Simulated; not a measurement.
# K, PBE: a self-consistent calculation at fixed positions

Program: an electronic-structure code (development build), plane waves with its own PAW datasets. The cell is a known structure type with other elements put in, then strained and with its atoms displaced. It was generated, and needn't be a real material.

## Input

Lengths are in Å, energies in eV and positions fractional. Keys for the starting density, mixing and convergence are left out.

```yaml
crystal:
  lattice:
    - [-2.523988, 2.557342, 2.57527]
    - [2.466498, -2.555185, 2.515622]
    - [2.52217, 2.553367, -2.573113]
  atoms:
    - { symbol: K, position: [0.967634, 0.942228, 0.002986] }
kpoints:
  mp_grid: { grid: [5, 5, 5], shift: [0.5, 0.5, 0.5] }
magnetization:
  spin_polarized: false
scf:
  occupations: { method: methfessel_paxton, width: 0.0661 }
  lower_state_search: "off"
hamiltonian:
  pseudopotentials: { kind: paw }
  xc: pbe
basis:
  ecutwfc: 420
```

## Result

- Free energy: -1537.7399 eV per cell, -1537.7399 eV per atom (its zero depends on the PAW datasets)
- Energy extrapolated to zero smearing: -1537.7397 eV per cell
- Valence electrons: 9
- k-points at the start of the run: 63
- Spin: not polarised

Electrons near each atom are the smooth valence density's integral over a sphere (radii in Å: K 1.40). The spheres may overlap, only waves up to 11 Å⁻¹ are summed, and the values aren't ionic charges.

| Atom | Electrons |
|---|---|
| K 1 | 7.81 |

Long-wave Fourier components of the smooth valence density, as its integral over the cell times exp(-iG·r), in electrons:

| h k l | d, Å | Re | Im |
|---|---|---|---|
| 1 0 0 | 3.608 | 5.66 | 1.17 |
| 0 1 -1 | 3.605 | 5.36 | 2.15 |
| 1 0 -1 | 3.604 | 5.63 | 1.27 |
| 1 -1 0 | 3.571 | 5.66 | -0.91 |
| 0 0 1 | 3.568 | 5.73 | -0.11 |
| 0 1 0 | 3.522 | 5.31 | 2.02 |
| 1 -1 1 | 2.555 | 4.23 | -0.76 |
| 1 1 -1 | 2.545 | 3.56 | 2.36 |
| 1 -1 -1 | 2.494 | 4.13 | -0.58 |
| 2 0 -1 | 2.089 | 2.92 | 1.32 |
| 1 1 -2 | 2.087 | 2.63 | 1.82 |
| 2 -1 0 | 2.086 | 3.19 | 0.14 |
| 0 1 -2 | 2.083 | 2.94 | 1.24 |
| 1 0 1 | 2.068 | 3.09 | 0.58 |

This state isn't known to be the ground state.
